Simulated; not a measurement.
# Ce2H2Ge2Cu2, PBE +U: a self-consistent calculation at fixed positions

Program: an electronic-structure code (development build), plane waves with its own PAW datasets. The cell is a known structure type with other elements put in, at an estimated volume. It was generated, and needn't be a real material.

## Input

Lengths are in Å, energies in eV and positions fractional. Keys for the starting density, mixing and convergence are left out.

```yaml
crystal:
  lattice:
    - [4.13542892, 0.0, 0.0]
    - [0.0, 4.13542892, 0.0]
    - [0.0, 0.0, 7.91770816]
  atoms:
    - { symbol: Ce, position: [0.25, 0.25, 0.6709] }
    - { symbol: Ce, position: [0.75, 0.75, 0.3291] }
    - { symbol: H, position: [0.25, 0.75, 0.5] }
    - { symbol: H, position: [0.75, 0.25, 0.5] }
    - { symbol: Ge, position: [0.25, 0.25, 0.1643] }
    - { symbol: Ge, position: [0.75, 0.75, 0.8357] }
    - { symbol: Cu, position: [0.75, 0.25, 0.0] }
    - { symbol: Cu, position: [0.25, 0.75, 0.0] }
kpoints:
  mp_grid: { grid: [4, 4, 3], shift: [0.5, 0.5, 0.5] }
magnetization:
  spin_polarized: true
scf:
  occupations: { method: fermi_dirac }
hamiltonian:
  pseudopotentials: { kind: paw }
  xc: pbe
  hubbard:
    projectors: all-electron-ortho-atomic
    sites: [{ species: Ce, l: f, u_eff: 3.18 }]
basis:
  ecutwfc: 420
```

## Result

- Free energy: -35026.5134 eV per cell, -4378.3142 eV per atom (its zero depends on the PAW datasets)
- Energy extrapolated to zero smearing: -35026.4327 eV per cell
- Valence electrons: 92
- k-points at the start of the run: 6
- Spin: collinear
- Total spin moment of the cell: about 2.1 μB

Electrons near each atom are the smooth valence density's integral over a sphere (radii in Å: Ce 1.40, H 0.66, Ge 1.40, Cu 1.40). The spheres may overlap, only waves up to 11 Å⁻¹ are summed, and the values aren't ionic charges. The spin moments are the program's own, from other spheres that don't overlap.

| Atom | Electrons | Spin moment, μB |
|---|---|---|
| Ce 1 | 9.32 | 0.94 |
| Ce 2 | 9.32 | 0.94 |
| H 3 | 0.64 | 0.00 |
| H 4 | 0.64 | 0.00 |
| Ge 5 | 13.09 | 0.00 |
| Ge 6 | 13.09 | 0.00 |
| Cu 7 | 18.69 | 0.01 |
| Cu 8 | 18.69 | 0.01 |

Long-wave Fourier components of the smooth valence density, as its integral over the cell times exp(-iG·r), in electrons:

| h k l | d, Å | Re | Im |
|---|---|---|---|
| 0 0 1 | 7.918 | 38.2 | 0.00 |
| 0 0 2 | 3.959 | 16.1 | 0.00 |
| 0 1 1 | 3.666 | -7.78 | 0.00 |
| 0 1 -1 | 3.666 | 7.78 | 0.00 |
| 1 0 1 | 3.666 | -7.78 | 0.00 |
| 1 0 -1 | 3.666 | 7.78 | 0.00 |
| 1 1 0 | 2.924 | 2.49 | 0.00 |
| 1 -1 0 | 2.924 | -2.49 | 0.00 |
| 0 1 2 | 2.860 | -23.5 | 0.00 |
| 0 1 -2 | 2.860 | 23.5 | 0.00 |
| 1 0 2 | 2.860 | -23.5 | 0.00 |
| 1 0 -2 | 2.860 | 23.5 | 0.00 |
| 1 1 1 | 2.743 | 20.8 | 0.00 |
| 1 1 -1 | 2.743 | 20.8 | 0.00 |

This state isn't known to be the ground state. An open f shell has many self-consistent states, and a run often ends in a higher one.
